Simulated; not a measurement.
# K3Ag3As2, RPBE: a self-consistent calculation at fixed positions

Program: an electronic-structure code (development build), plane waves with its own PAW datasets. The cell is strained, with displaced atoms. It was generated, and needn't be a real material.

## Input

Lengths are in Å, energies in eV and positions fractional. Keys for the starting density, mixing and convergence are left out.

```yaml
crystal:
  lattice:
    - [2.866689, 4.968388, -0.044985]
    - [-3.002568, 5.046838, -0.117027]
    - [-2.871682, 1.597295, 6.890134]
  atoms:
    - { symbol: K, position: [0.486792, 0.011944, 0.49858] }
    - { symbol: Ag, position: [0.456348, 0.508977, 0.005688] }
    - { symbol: Ag, position: [0.022334, 0.454923, 0.008272] }
    - { symbol: Ag, position: [0.516012, 0.009783, 0.976174] }
    - { symbol: K, position: [0.040073, 0.862294, 0.257196] }
    - { symbol: K, position: [0.901299, 0.181496, 0.733807] }
    - { symbol: As, position: [0.768034, 0.529335, 0.26062] }
    - { symbol: As, position: [0.268219, 0.504133, 0.732116] }
kpoints:
  mp_grid: { grid: [4, 4, 3], shift: [0.5, 0.5, 0.5] }
magnetization:
  spin_polarized: false
scf:
  occupations: { method: fermi_dirac }
  lower_state_search: "off"
hamiltonian:
  pseudopotentials: { kind: paw }
  xc: rpbe
basis:
  ecutwfc: 420
```

## Result

- Free energy: -37147.5839 eV per cell, -4643.4480 eV per atom (its zero depends on the PAW datasets)
- Energy extrapolated to zero smearing: -37147.5837 eV per cell
- Valence electrons: 114
- k-points at the start of the run: 24
- Spin: not polarised

Electrons near each atom are the smooth valence density's integral over a sphere (radii in Å: K 1.40, Ag 1.40, As 1.40). The spheres may overlap, only waves up to 11 Å⁻¹ are summed, and the values aren't ionic charges.

| Atom | Electrons |
|---|---|
| K 1 | 7.83 |
| Ag 2 | 18.23 |
| Ag 3 | 18.22 |
| Ag 4 | 18.22 |
| K 5 | 7.90 |
| K 6 | 7.89 |
| As 7 | 14.16 |
| As 8 | 14.30 |

Long-wave Fourier components of the smooth valence density, as its integral over the cell times exp(-iG·r), in electrons:

| h k l | d, Å | Re | Im |
|---|---|---|---|
| 0 0 1 | 6.949 | 40.8 | 0.90 |
| 0 1 1 | 4.930 | -7.22 | -1.90 |
| 1 1 0 | 4.902 | -13.3 | 4.72 |
| 1 0 0 | 4.871 | -10.1 | -3.26 |
| 0 1 0 | 4.665 | -26.4 | -3.38 |
| 1 0 -1 | 4.503 | -27.9 | 2.34 |
| 1 1 1 | 4.457 | -27.0 | 6.96 |
| 1 1 -1 | 3.668 | 7.13 | -0.37 |
| 1 0 1 | 3.618 | 8.58 | -9.49 |
| 0 1 2 | 3.587 | 5.67 | 1.61 |
| 0 0 2 | 3.474 | 13.5 | 0.13 |
| 0 1 -1 | 3.293 | -27.5 | -4.95 |
| 1 0 -2 | 3.196 | -23.0 | -2.04 |
| 1 1 2 | 3.155 | -22.6 | -2.40 |

This state isn't known to be the ground state.
